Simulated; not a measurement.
# Rb4In6, PBEsol with spin-orbit coupling: a self-consistent calculation at fixed positions

Program: an electronic-structure code (development build), plane waves with its own PAW datasets. The cell is a known structure type with other elements put in, at an estimated volume. It was generated, and needn't be a real material.

## Input

Lengths are in Å, energies in eV and positions fractional. Keys for the starting density, mixing and convergence are left out.

```yaml
crystal:
  lattice:
    - [0.0, 6.898948, 0.0]
    - [6.898948, 0.0, 0.0]
    - [3.449474, 3.449474, -8.242796]
  atoms:
    - { symbol: Rb, position: [0.25, 0.75, 0.5] }
    - { symbol: In, position: [0.9941, 0.2891, 0.0118] }
    - { symbol: In, position: [0.7109, 0.0059, 0.9882] }
    - { symbol: In, position: [0.9941, 0.6991, 0.0118] }
    - { symbol: In, position: [0.3009, 0.0059, 0.9882] }
    - { symbol: In, position: [0.1398, 0.1398, 0.7204] }
    - { symbol: In, position: [0.8602, 0.8602, 0.2796] }
    - { symbol: Rb, position: [0.388, 0.388, 0.224] }
    - { symbol: Rb, position: [0.612, 0.612, 0.776] }
    - { symbol: Rb, position: [0.75, 0.25, 0.5] }
kpoints:
  mp_grid: { grid: [3, 3, 3], shift: [0.0, 0.0, 0.0] }
magnetization:
  noncollinear: true
  spin_orbit: true
scf:
  occupations: { method: fermi_dirac }
hamiltonian:
  pseudopotentials: { kind: paw_fr }
  xc: pbesol
basis:
  ecutwfc: 420
```

## Result

- Free energy: -46035.1630 eV per cell, -4603.5163 eV per atom (its zero depends on the PAW datasets)
- Energy extrapolated to zero smearing: -46035.1354 eV per cell
- Valence electrons: 114
- k-points at the start of the run: 27 (the crystal's symmetry wasn't imposed)
- Spin: spinor wavefunctions, with every site's spin moment under 0.01 μB

Electrons near each atom are the smooth valence density's integral over a sphere (radii in Å: Rb 1.40, In 1.40). The spheres may overlap, only waves up to 11 Å⁻¹ are summed, and the values aren't ionic charges.

| Atom | Electrons |
|---|---|
| Rb 1 | 7.44 |
| In 2 | 11.50 |
| In 3 | 11.50 |
| In 4 | 11.50 |
| In 5 | 11.50 |
| In 6 | 11.42 |
| In 7 | 11.42 |
| Rb 8 | 7.44 |
| Rb 9 | 7.44 |
| Rb 10 | 7.45 |

Long-wave Fourier components of the smooth valence density, as the integral over the cell of the density times exp(-iG·r), in electrons:

| h k l | d, Å | Re | Im |
|---|---|---|---|
| 0 0 1 | 8.243 | 30.2 | 0.00 |
| 0 1 0 | 6.364 | 19.8 | -1.09 |
| 0 1 1 | 6.364 | 19.8 | 1.09 |
| 1 0 0 | 6.364 | 19.8 | 1.09 |
| 1 0 1 | 6.364 | 19.8 | -1.09 |
| 1 1 1 | 4.878 | 9.17 | 0.00 |
| 1 -1 0 | 4.878 | 9.17 | 0.00 |
| 0 1 2 | 4.298 | 2.74 | 2.76 |
| 0 1 -1 | 4.298 | 2.74 | -2.76 |
| 1 0 2 | 4.298 | 2.74 | -2.76 |
| 1 0 -1 | 4.298 | 2.74 | 2.76 |
| 1 1 0 | 4.198 | -1.08 | 0.00 |
| 1 1 2 | 4.198 | -1.08 | 0.00 |
| 1 -1 1 | 4.198 | -1.08 | 0.00 |

This state isn't known to be the ground state.
